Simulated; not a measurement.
# Si2Cu2Pr2, PBE: a self-consistent calculation at fixed positions

Program: an electronic-structure code (development build), plane waves with its own PAW datasets. The cell is strained, with displaced atoms. It was generated, and needn't be a real material.

## Input

Lengths are in Å, energies in eV and positions fractional. Keys for the starting density, mixing and convergence are left out.

```yaml
crystal:
  lattice:
    - [4.192275, 0.000226, 0.000222]
    - [-2.095941, 3.630394, 0.000672]
    - [0.000416, 0.001694, 7.853791]
  atoms:
    - { symbol: Si, position: [0.337514, 0.670914, 0.737052] }
    - { symbol: Si, position: [0.672314, 0.321743, 0.250542] }
    - { symbol: Cu, position: [0.333684, 0.671875, 0.25173] }
    - { symbol: Cu, position: [0.657581, 0.314951, 0.747471] }
    - { symbol: Pr, position: [0.989101, 0.987056, 0.997695] }
    - { symbol: Pr, position: [0.002498, 0.99821, 0.488643] }
kpoints:
  mp_grid: { grid: [5, 5, 3], shift: [0.0, 0.0, 0.5] }
magnetization:
  spin_polarized: false
scf:
  occupations: { method: fermi_dirac }
  lower_state_search: "off"
hamiltonian:
  pseudopotentials: { kind: paw }
  xc: pbe
basis:
  ecutwfc: 420
```

## Result

- Free energy: -28393.5799 eV per cell, -4732.2633 eV per atom (its zero depends on the PAW datasets)
- Energy extrapolated to zero smearing: -28393.1271 eV per cell
- Valence electrons: 72
- k-points at the start of the run: 38
- Spin: not polarised

Electrons near each atom are the smooth valence density's integral over a sphere (radii in Å: Si 1.40, Cu 1.40, Pr 1.40). The spheres may overlap, only waves up to 11 Å⁻¹ are summed, and the values aren't ionic charges.

| Atom | Electrons |
|---|---|
| Si 1 | 3.43 |
| Si 2 | 3.47 |
| Cu 3 | 18.75 |
| Cu 4 | 18.72 |
| Pr 5 | 10.42 |
| Pr 6 | 10.45 |

Long-wave Fourier components of the smooth valence density, as the integral over the cell of the density times exp(-iG·r), in electrons:

| h k l | d, Å | Re | Im |
|---|---|---|---|
| 0 0 1 | 7.854 | -0.76 | -0.65 |
| 0 0 2 | 3.927 | -20.8 | 0.86 |
| 1 0 0 | 3.631 | -4.13 | -0.01 |
| 0 1 0 | 3.631 | -1.12 | 0.05 |
| 1 -1 0 | 3.630 | -4.70 | 0.06 |
| 1 0 1 | 3.296 | -23.0 | -0.58 |
| 0 1 1 | 3.296 | 25.0 | 1.13 |
| 1 -1 -1 | 3.296 | -22.8 | 0.63 |
| 1 0 -1 | 3.295 | 23.6 | 1.73 |
| 1 -1 1 | 3.295 | 23.4 | -0.54 |
| 0 1 -1 | 3.295 | -24.5 | -0.30 |
| 0 1 2 | 2.666 | 21.1 | 1.82 |
| 1 0 2 | 2.666 | 24.8 | 1.54 |
| 1 -1 -2 | 2.666 | 25.2 | -1.35 |

This state isn't known to be the ground state. Spin polarisation was switched off, and a magnetic state may lie much lower.
